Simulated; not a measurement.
# ZrCs2Cl6, a composed functional: a self-consistent calculation at fixed positions

Program: an electronic-structure code (development build), plane waves with its own PAW datasets. The cell matches entry 1010196 of the Crystallography Open Database, at 1.038 times its volume per atom.

## Input

Lengths are in Å, energies in eV and positions fractional. Keys for the starting density, mixing and convergence are left out.

```yaml
crystal:
  lattice:
    - [0.0, 5.268853, 5.268853]
    - [5.268853, 0.0, 5.268853]
    - [5.268853, 5.268853, 0.0]
  atoms:
    - { symbol: Zr, position: [0.0, 0.0, 0.0] }
    - { symbol: Cs, position: [0.25, 0.25, 0.25] }
    - { symbol: Cs, position: [0.75, 0.75, 0.75] }
    - { symbol: Cl, position: [0.765, 0.235, 0.235] }
    - { symbol: Cl, position: [0.235, 0.765, 0.235] }
    - { symbol: Cl, position: [0.235, 0.765, 0.765] }
    - { symbol: Cl, position: [0.765, 0.235, 0.765] }
    - { symbol: Cl, position: [0.235, 0.235, 0.765] }
    - { symbol: Cl, position: [0.765, 0.765, 0.235] }
kpoints:
  mp_grid: { grid: [3, 3, 3], shift: [0.0, 0.0, 0.0] }
magnetization:
  spin_polarized: false
scf:
  occupations: { method: gaussian, width: 0.0323 }
  lower_state_search: "off"
hamiltonian:
  pseudopotentials: { kind: paw }
  xc: { exchange: b88, correlation: vwn5 }
basis:
  ecutwfc: 420
```

## Result

- Free energy: -22387.8343 eV per cell, -2487.5371 eV per atom (its zero depends on the PAW datasets)
- Energy extrapolated to zero smearing: -22387.8343 eV per cell
- Valence electrons: 72
- k-points at the start of the run: 4
- Spin: not polarised

Electrons near each atom are the smooth valence density's integral over a sphere (radii in Å: Zr 1.40, Cs 1.40, Cl 1.28). The spheres may overlap, only waves up to 11 Å⁻¹ are summed, and the values aren't ionic charges.

| Atom | Electrons |
|---|---|
| Zr 1 | 9.95 |
| Cs 2 | 6.70 |
| Cs 3 | 6.70 |
| Cl 4 | 6.28 |
| Cl 5 | 6.28 |
| Cl 6 | 6.28 |
| Cl 7 | 6.28 |
| Cl 8 | 6.28 |
| Cl 9 | 6.28 |

Long-wave Fourier components of the smooth valence density, as its integral over the cell times exp(-iG·r), in electrons:

| h k l | d, Å | Re | Im |
|---|---|---|---|
| 0 0 1 | 6.084 | 12.9 | 0.00 |
| 0 1 0 | 6.084 | 12.9 | 0.00 |
| 1 0 0 | 6.084 | 12.9 | 0.00 |
| 1 1 1 | 6.084 | 12.9 | 0.00 |
| 0 1 1 | 5.269 | 8.55 | 0.00 |
| 1 0 1 | 5.269 | 8.55 | 0.00 |
| 1 1 0 | 5.269 | 8.55 | 0.00 |
| 0 1 -1 | 3.726 | 6.92 | 0.00 |
| 1 0 -1 | 3.726 | 6.92 | 0.00 |
| 1 1 2 | 3.726 | 6.92 | 0.00 |
| 1 -1 0 | 3.726 | 6.92 | 0.00 |
| 1 2 1 | 3.726 | 6.92 | 0.00 |
| 2 1 1 | 3.726 | 6.92 | 0.00 |
| 1 1 -1 | 3.177 | 5.44 | 0.00 |

This state isn't known to be the ground state.
